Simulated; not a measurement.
# SeRb2Cl6, r2SCAN: a self-consistent calculation at fixed positions

Program: an electronic-structure code (development build), plane waves with its own PAW datasets. The cell is a slab in vacuum. It was generated, and needn't be a real material.

## Input

Lengths are in Å, energies in eV and positions fractional. Keys for the starting density, mixing and convergence are left out.

```yaml
crystal:
  lattice:
    - [7.066051, 0.0, 0.0]
    - [3.429015, -6.08263, 0.0]
    - [0.0, 0.0, 15.036408]
  atoms:
    - { symbol: Se, position: [0.165163, 0.169809, 0.196472] }
    - { symbol: Rb, position: [0.508623, 0.501281, 0.284076] }
    - { symbol: Rb, position: [0.820429, 0.843435, 0.088764] }
    - { symbol: Cl, position: [0.482841, 0.024059, 0.292915] }
    - { symbol: Cl, position: [0.02771, 0.49181, 0.287283] }
    - { symbol: Cl, position: [0.867201, 0.325692, 0.09995] }
    - { symbol: Cl, position: [0.328286, 0.858267, 0.094192] }
    - { symbol: Cl, position: [0.306747, 0.351373, 0.098778] }
    - { symbol: Cl, position: [0.0279, 0.021646, 0.275816] }
kpoints:
  mp_grid: { grid: [3, 3, 1], shift: [0.0, 0.5, 0.0] }
magnetization:
  spin_polarized: false
scf:
  occupations: { method: fermi_dirac, width: 0.0369 }
  lower_state_search: "off"
hamiltonian:
  pseudopotentials: { kind: paw }
  xc: r2scan
basis:
  ecutwfc: 500
```

## Result

- Free energy: -18546.0174 eV per cell, -2060.6686 eV per atom (its zero depends on the PAW datasets)
- Energy extrapolated to zero smearing: -18546.0174 eV per cell
- Valence electrons: 76
- k-points at the start of the run: 5
- Spin: not polarised

Electrons near each atom are the smooth valence density's integral over a sphere (radii in Å: Se 1.40, Rb 1.40, Cl 1.28). The spheres may overlap, only waves up to 11 Å⁻¹ are summed, and the values aren't ionic charges.

| Atom | Electrons |
|---|---|
| Se 1 | 15.10 |
| Rb 2 | 7.44 |
| Rb 3 | 7.44 |
| Cl 4 | 6.20 |
| Cl 5 | 6.20 |
| Cl 6 | 6.21 |
| Cl 7 | 6.19 |
| Cl 8 | 6.22 |
| Cl 9 | 6.34 |

Long-wave Fourier components of the smooth valence density, as the integral over the cell of the density times exp(-iG·r), in electrons:

| h k l | d, Å | Re | Im |
|---|---|---|---|
| 0 0 1 | 15.036 | 22.9 | -59.5 |
| 0 0 2 | 7.518 | -25.7 | -22.7 |
| 1 0 0 | 6.155 | 7.94 | -14.7 |
| 0 1 0 | 6.083 | 6.90 | -14.0 |
| 1 1 0 | 6.065 | -9.01 | -13.4 |
| 1 0 1 | 5.697 | -9.01 | -10.2 |
| 1 0 -1 | 5.697 | 18.4 | 3.10 |
| 0 1 1 | 5.639 | -9.74 | -8.63 |
| 0 1 -1 | 5.639 | 17.2 | 2.55 |
| 1 1 1 | 5.624 | -16.3 | 3.44 |
| 1 1 -1 | 5.624 | 8.90 | -10.8 |
| 0 0 3 | 5.012 | -2.40 | 2.69 |
| 1 0 2 | 4.763 | -10.2 | 3.80 |
| 1 0 -2 | 4.763 | 2.60 | 18.0 |

This state isn't known to be the ground state.
